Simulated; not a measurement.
# H2Sc, r2SCAN: a self-consistent calculation at fixed positions

Program: an electronic-structure code (development build), plane waves with its own PAW datasets. The cell is a known structure type with other elements put in, at an estimated volume. It was generated, and needn't be a real material.

## Input

Lengths are in Å, energies in eV and positions fractional. Keys for the starting density, mixing and convergence are left out.

```yaml
crystal:
  lattice:
    - [-1.816491, 1.816491, 2.319599]
    - [1.816491, -1.816491, 2.319599]
    - [1.816491, 1.816491, -2.319599]
  atoms:
    - { symbol: H, position: [0.75, 0.25, 0.5] }
    - { symbol: H, position: [0.25, 0.75, 0.5] }
    - { symbol: Sc, position: [0.0, 0.0, 0.0] }
kpoints:
  mp_grid: { grid: [6, 6, 7], shift: [0.5, 0.5, 0.0] }
magnetization:
  spin_polarized: false
scf:
  occupations: { method: fermi_dirac }
  lower_state_search: "off"
hamiltonian:
  pseudopotentials: { kind: paw }
  xc: r2scan
basis:
  ecutwfc: 500
```

## Result

- Free energy: -2174.5692 eV per cell, -724.8564 eV per atom (its zero depends on the PAW datasets)
- Energy extrapolated to zero smearing: -2174.5553 eV per cell
- Valence electrons: 13
- k-points at the start of the run: 75
- Spin: not polarised

Electrons near each atom are the smooth valence density's integral over a sphere (radii in Å: H 0.66, Sc 1.40). The spheres may overlap, only waves up to 11 Å⁻¹ are summed, and the values aren't ionic charges.

| Atom | Electrons |
|---|---|
| H 1 | 0.69 |
| H 2 | 0.69 |
| Sc 3 | 9.45 |

Long-wave Fourier components of the smooth valence density, as the integral over the cell of the density times exp(-iG·r), in electrons:

| h k l | d, Å | Re | Im |
|---|---|---|---|
| 0 1 0 | 2.860 | 5.98 | 0.00 |
| 0 1 -1 | 2.860 | 5.98 | 0.00 |
| 1 0 0 | 2.860 | 5.98 | 0.00 |
| 1 0 -1 | 2.860 | 5.98 | 0.00 |
| 0 0 1 | 2.569 | 4.15 | 0.00 |
| 1 -1 0 | 2.569 | 4.15 | 0.00 |
| 1 1 -1 | 2.320 | 3.75 | 0.00 |
| 1 -1 1 | 1.817 | 4.36 | 0.00 |
| 1 -1 -1 | 1.817 | 4.36 | 0.00 |
| 0 2 -1 | 1.722 | 3.97 | 0.00 |
| 1 1 0 | 1.722 | 3.97 | 0.00 |
| 1 1 -2 | 1.722 | 3.97 | 0.00 |
| 2 0 -1 | 1.722 | 3.97 | 0.00 |
| 0 1 1 | 1.533 | 2.53 | 0.00 |

This state isn't known to be the ground state.
